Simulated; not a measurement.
# F8Ag2Na2, PBE: a self-consistent calculation at fixed positions

Program: an electronic-structure code (development build), plane waves with its own PAW datasets. The cell is disordered. It was generated, and needn't be a real material.

## Input

Lengths are in Å, energies in eV and positions fractional. Keys for the starting density, mixing and convergence are left out.

```yaml
crystal:
  lattice:
    - [5.347218, 0.008975, -0.270326]
    - [0.117525, 5.220057, 0.538799]
    - [-0.729619, -0.616178, 6.031884]
  atoms:
    - { symbol: F, position: [0.01345, 0.221507, 0.846011] }
    - { symbol: F, position: [0.892542, 0.74615, 0.500484] }
    - { symbol: F, position: [0.147871, 0.023649, 0.079457] }
    - { symbol: F, position: [0.901905, 0.166885, 0.496898] }
    - { symbol: F, position: [0.095768, 0.940038, 0.354532] }
    - { symbol: F, position: [0.487648, 0.753789, 0.404762] }
    - { symbol: F, position: [0.67609, 0.46337, 0.388377] }
    - { symbol: F, position: [0.753986, 0.498274, 0.822361] }
    - { symbol: Ag, position: [0.453334, 0.165634, 0.583718] }
    - { symbol: Ag, position: [0.094989, 0.486568, 0.251067] }
    - { symbol: Na, position: [0.651825, 0.09391, 0.102797] }
    - { symbol: Na, position: [0.276881, 0.670223, 0.809027] }
kpoints:
  mp_grid: { grid: [4, 4, 3], shift: [0.0, 0.5, 0.0] }
magnetization:
  spin_polarized: false
scf:
  occupations: { method: fermi_dirac }
  lower_state_search: "off"
hamiltonian:
  pseudopotentials: { kind: paw }
  xc: pbe
basis:
  ecutwfc: 420
```

## Result

- Free energy: -24605.3927 eV per cell, -2050.4494 eV per atom (its zero depends on the PAW datasets)
- Energy extrapolated to zero smearing: -24605.3017 eV per cell
- Valence electrons: 112
- k-points at the start of the run: 24
- Spin: not polarised

Electrons near each atom are the smooth valence density's integral over a sphere (radii in Å: F 0.96, Ag 1.40, Na 1.40). The spheres may overlap, only waves up to 11 Å⁻¹ are summed, and the values aren't ionic charges.

| Atom | Electrons |
|---|---|
| F 1 | 6.52 |
| F 2 | 6.54 |
| F 3 | 6.56 |
| F 4 | 6.54 |
| F 5 | 6.55 |
| F 6 | 6.55 |
| F 7 | 6.53 |
| F 8 | 6.57 |
| Ag 9 | 17.74 |
| Ag 10 | 17.75 |
| Na 11 | 8.14 |
| Na 12 | 8.13 |

Long-wave Fourier components of the smooth valence density, as the integral over the cell of the density times exp(-iG·r), in electrons:

| h k l | d, Å | Re | Im |
|---|---|---|---|
| 0 0 1 | 6.019 | -20.8 | -10.7 |
| 1 0 0 | 5.276 | 8.97 | -4.89 |
| 0 1 0 | 5.248 | -1.42 | -12.1 |
| 1 0 -1 | 4.349 | 12.8 | 8.91 |
| 0 1 1 | 3.959 | 3.86 | 2.98 |
| 0 1 -1 | 3.953 | -7.02 | -3.51 |
| 1 1 0 | 3.756 | -1.80 | -0.65 |
| 1 -1 0 | 3.686 | -14.0 | -5.91 |
| 1 0 1 | 3.671 | 6.42 | -17.5 |
| 1 1 -1 | 3.373 | 1.25 | -10.2 |
| 1 -1 -1 | 3.325 | -12.8 | 8.98 |
| 1 1 1 | 3.028 | 9.59 | 0.15 |
| 0 0 2 | 3.009 | 0.37 | 7.80 |
| 1 -1 1 | 2.989 | 1.66 | 15.8 |

This state isn't known to be the ground state.
